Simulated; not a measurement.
# PrRhRuAl5, PBE: a self-consistent calculation at fixed positions

Program: an electronic-structure code (development build), plane waves with its own PAW datasets. The cell is a crystal's, with a point defect. It was generated, and needn't be a real material.

## Input

Lengths are in Å, energies in eV and positions fractional. Keys for the starting density, mixing and convergence are left out.

```yaml
crystal:
  lattice:
    - [-0.011883, 0.015376, 4.108456]
    - [3.628171, -4.953445, 2.025349]
    - [3.604241, 4.927216, -2.046225]
  atoms:
    - { symbol: Pr, position: [0.984546, 0.01373, 0.008075] }
    - { symbol: Rh, position: [0.765769, 0.738812, 0.272102] }
    - { symbol: Ru, position: [0.220098, 0.272325, 0.736247] }
    - { symbol: Al, position: [0.355826, 0.844081, 0.53277] }
    - { symbol: Al, position: [0.659113, 0.152596, 0.453857] }
    - { symbol: Al, position: [0.662766, 0.521963, 0.849512] }
    - { symbol: Al, position: [0.330941, 0.466618, 0.142366] }
    - { symbol: Al, position: [0.994986, 0.494451, 0.499988] }
kpoints:
  mp_grid: { grid: [5, 3, 3], shift: [0.0, 0.5, 0.5] }
magnetization:
  spin_polarized: true
scf:
  occupations: { method: gaussian, width: 0.1406 }
hamiltonian:
  pseudopotentials: { kind: paw }
  xc: pbe
basis:
  ecutwfc: 420
```

## Result

- Free energy: -21908.4426 eV per cell, -2738.5553 eV per atom (its zero depends on the PAW datasets)
- Energy extrapolated to zero smearing: -21908.4043 eV per cell
- Valence electrons: 61
- k-points at the start of the run: 23
- Spin: collinear
- Total spin moment of the cell: about 2.2 μB

Electrons near each atom are the smooth valence density's integral over a sphere (radii in Å: Pr 1.40, Rh 1.40, Ru 1.40, Al 1.40). The spheres may overlap, only waves up to 11 Å⁻¹ are summed, and the values aren't ionic charges. The spin moments are the program's own, from other spheres that don't overlap.

| Atom | Electrons | Spin moment, μB |
|---|---|---|
| Pr 1 | 10.37 | 2.16 |
| Rh 2 | 16.59 | -0.02 |
| Ru 3 | 15.52 | -0.04 |
| Al 4 | 2.24 | 0.00 |
| Al 5 | 2.27 | 0.00 |
| Al 6 | 2.31 | 0.00 |
| Al 7 | 2.33 | 0.00 |
| Al 8 | 2.53 | 0.00 |

Long-wave Fourier components of the smooth valence density, as its integral over the cell times exp(-iG·r), in electrons:

| h k l | d, Å | Re | Im |
|---|---|---|---|
| 0 1 0 | 5.859 | 3.41 | 0.03 |
| 0 0 1 | 5.819 | 3.38 | -1.53 |
| 0 1 -1 | 4.948 | -18.8 | -0.22 |
| 1 0 0 | 3.804 | 9.54 | 1.97 |
| 1 1 -1 | 3.784 | 7.90 | -0.36 |
| 0 1 1 | 3.616 | 28.7 | -2.60 |
| 1 0 -1 | 3.581 | -16.1 | -0.72 |
| 1 1 0 | 3.563 | -16.2 | -0.15 |
| 0 2 -1 | 3.009 | 12.5 | -2.01 |
| 0 1 -2 | 2.993 | 12.3 | -0.81 |
| 0 2 0 | 2.930 | -13.2 | 0.37 |
| 1 -1 0 | 2.915 | 23.7 | 2.34 |
| 0 0 2 | 2.909 | -13.0 | 0.77 |
| 1 0 1 | 2.896 | 23.7 | 0.28 |

This state isn't known to be the ground state. An open f shell has many self-consistent states, and a run often ends in a higher one.
